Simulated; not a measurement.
# Ge2La2, revPBE: a self-consistent calculation at fixed positions

Program: an electronic-structure code (development build), plane waves with its own PAW datasets. The cell is a known structure type with other elements put in, at an estimated volume, with no exact symmetry. It was generated, and needn't be a real material.

## Input

Lengths are in Å, energies in eV and positions fractional. Keys for the starting density, mixing and convergence are left out.

```yaml
crystal:
  lattice:
    - [-4.19117618, -0.01367924, 0.00850896]
    - [-0.01605733, -4.83112797, 0.00233529]
    - [-0.00371794, 2.41281759, 5.71795407]
  atoms:
    - { symbol: Ge, position: [0.739558, 0.068322, 0.195045] }
    - { symbol: Ge, position: [0.230723, 0.921573, 0.886657] }
    - { symbol: La, position: [0.785599, 0.365636, 0.716353] }
    - { symbol: La, position: [0.240216, 0.655872, 0.32109] }
kpoints:
  mp_grid: { grid: [4, 4, 3], shift: [0.0, 0.0, 0.0] }
magnetization:
  spin_polarized: false
scf:
  occupations: { method: fermi_dirac }
  lower_state_search: "off"
hamiltonian:
  pseudopotentials: { kind: paw }
  xc: revpbe
basis:
  ecutwfc: 420
```

## Result

- Free energy: -21115.0390 eV per cell, -5278.7597 eV per atom (its zero depends on the PAW datasets)
- Energy extrapolated to zero smearing: -21114.9828 eV per cell
- Valence electrons: 50
- k-points at the start of the run: 26
- Spin: not polarised

Electrons near each atom are the smooth valence density's integral over a sphere (radii in Å: Ge 1.40, La 1.40). The spheres may overlap, only waves up to 11 Å⁻¹ are summed, and the values aren't ionic charges.

| Atom | Electrons |
|---|---|
| Ge 1 | 12.88 |
| Ge 2 | 12.84 |
| La 3 | 8.21 |
| La 4 | 8.18 |

Long-wave Fourier components of the smooth valence density, as its integral over the cell times exp(-iG·r), in electrons:

| h k l | d, Å | Re | Im |
|---|---|---|---|
| 0 0 1 | 5.719 | 8.48 | -2.98 |
| 0 1 0 | 4.452 | 12.7 | 1.21 |
| 0 1 -1 | 4.449 | 12.2 | 5.43 |
| 1 0 0 | 4.191 | 2.40 | -0.10 |
| 1 0 1 | 3.387 | 7.97 | -0.99 |
| 1 0 -1 | 3.374 | -7.26 | -5.47 |
| 1 1 0 | 3.063 | 14.8 | 0.34 |
| 1 1 -1 | 3.057 | -15.8 | -3.15 |
| 1 -1 1 | 3.044 | 15.8 | -2.73 |
| 1 -1 0 | 3.040 | -15.2 | -0.40 |
| 0 1 1 | 2.994 | 9.86 | -1.95 |
| 0 1 -2 | 2.991 | 8.96 | 2.16 |
| 0 0 2 | 2.860 | -11.6 | 4.76 |
| 1 1 1 | 2.445 | 18.9 | -2.84 |

This state isn't known to be the ground state.
